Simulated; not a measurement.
# Nd4S8Cu4, r2SCAN: a self-consistent calculation at fixed positions

Program: an electronic-structure code (development build), plane waves with its own PAW datasets. The cell is strained, with displaced atoms. It was generated, and needn't be a real material.

## Input

Lengths are in Å, energies in eV and positions fractional. Keys for the starting density, mixing and convergence are left out.

```yaml
crystal:
  lattice:
    - [6.489991, -0.02739, 0.000447]
    - [-0.030145, 6.833214, 0.09268]
    - [-1.008546, 0.091467, 6.893768]
  atoms:
    - { symbol: Nd, position: [0.786423, 0.062196, 0.184933], spin: -3.0 }
    - { symbol: Nd, position: [0.153651, 0.520414, 0.291437], spin: -3.0 }
    - { symbol: Nd, position: [0.168215, 0.950253, 0.804274], spin: -3.0 }
    - { symbol: Nd, position: [0.753905, 0.41879, 0.703892], spin: -3.0 }
    - { symbol: S, position: [0.403219, 0.62491, 0.671074] }
    - { symbol: S, position: [0.578167, 0.071531, 0.775879] }
    - { symbol: S, position: [0.601794, 0.434313, 0.285546] }
    - { symbol: S, position: [0.40179, 0.853635, 0.220217] }
    - { symbol: Cu, position: [0.445898, 0.116951, 0.465263], spin: 1.0 }
    - { symbol: Cu, position: [0.648458, 0.674624, 0.04226], spin: 1.0 }
    - { symbol: Cu, position: [0.568026, 0.861547, 0.581798], spin: 1.0 }
    - { symbol: Cu, position: [0.385343, 0.328171, 0.910609], spin: 1.0 }
    - { symbol: S, position: [0.121118, 0.245131, 0.500877] }
    - { symbol: S, position: [0.941006, 0.709949, 0.010183] }
    - { symbol: S, position: [0.911662, 0.731668, 0.467281] }
    - { symbol: S, position: [0.065029, 0.302339, 0.019955] }
kpoints:
  mp_grid: { grid: [3, 3, 3], shift: [0.5, 0.5, 0.5] }
magnetization:
  spin_polarized: true
scf:
  occupations: { method: fermi_dirac, width: 0.0144 }
hamiltonian:
  pseudopotentials: { kind: paw }
  xc: r2scan
basis:
  ecutwfc: 500
```

## Result

- Free energy: -63171.9764 eV per cell, -3948.2485 eV per atom (its zero depends on the PAW datasets)
- Energy extrapolated to zero smearing: -63171.9764 eV per cell
- Valence electrons: 180
- k-points at the start of the run: 14
- Spin: collinear
- Total spin moment of the cell: about -12.0 μB

Electrons near each atom are the smooth valence density's integral over a sphere (radii in Å: Nd 1.40, S 1.32, Cu 1.40). The spheres may overlap, only waves up to 11 Å⁻¹ are summed, and the values aren't ionic charges. The spin moments are the program's own, from other spheres that don't overlap.

| Atom | Electrons | Spin moment, μB |
|---|---|---|
| Nd 1 | 11.44 | -3.07 |
| Nd 2 | 11.87 | -2.86 |
| Nd 3 | 11.46 | -3.04 |
| Nd 4 | 11.54 | -3.02 |
| S 5 | 5.61 | 0.03 |
| S 6 | 5.85 | 0.02 |
| S 7 | 5.35 | 0.04 |
| S 8 | 5.40 | 0.04 |
| Cu 9 | 19.03 | 0.02 |
| Cu 10 | 18.94 | 0.03 |
| Cu 11 | 19.56 | 0.03 |
| Cu 12 | 18.44 | 0.02 |
| S 13 | 5.58 | 0.04 |
| S 14 | 5.86 | 0.04 |
| S 15 | 5.43 | 0.06 |
| S 16 | 5.61 | 0.04 |

Long-wave Fourier components of the smooth valence density, as the integral over the cell of the density times exp(-iG·r), in electrons:

| h k l | d, Å | Re | Im |
|---|---|---|---|
| 0 0 1 | 6.892 | -0.28 | 7.32 |
| 0 1 0 | 6.831 | 4.22 | 0.37 |
| 1 0 0 | 6.422 | -41.2 | 5.69 |
| 1 0 -1 | 5.079 | 7.11 | 17.3 |
| 0 1 1 | 4.917 | -18.5 | 6.78 |
| 0 1 -1 | 4.789 | -26.8 | -3.17 |
| 1 -1 0 | 4.690 | 8.93 | -1.80 |
| 1 1 0 | 4.668 | -34.5 | -0.06 |
| 1 0 1 | 4.392 | 16.5 | -7.85 |
| 1 -1 -1 | 4.122 | 20.1 | -7.08 |
| 1 1 -1 | 4.032 | 5.28 | -2.94 |
| 1 1 1 | 3.717 | 29.9 | 4.10 |
| 1 -1 1 | 3.672 | 50.9 | 4.67 |
| 0 0 2 | 3.446 | 19.5 | -3.17 |

This state isn't known to be the ground state. An open f shell has many self-consistent states, and a run often ends in a higher one.
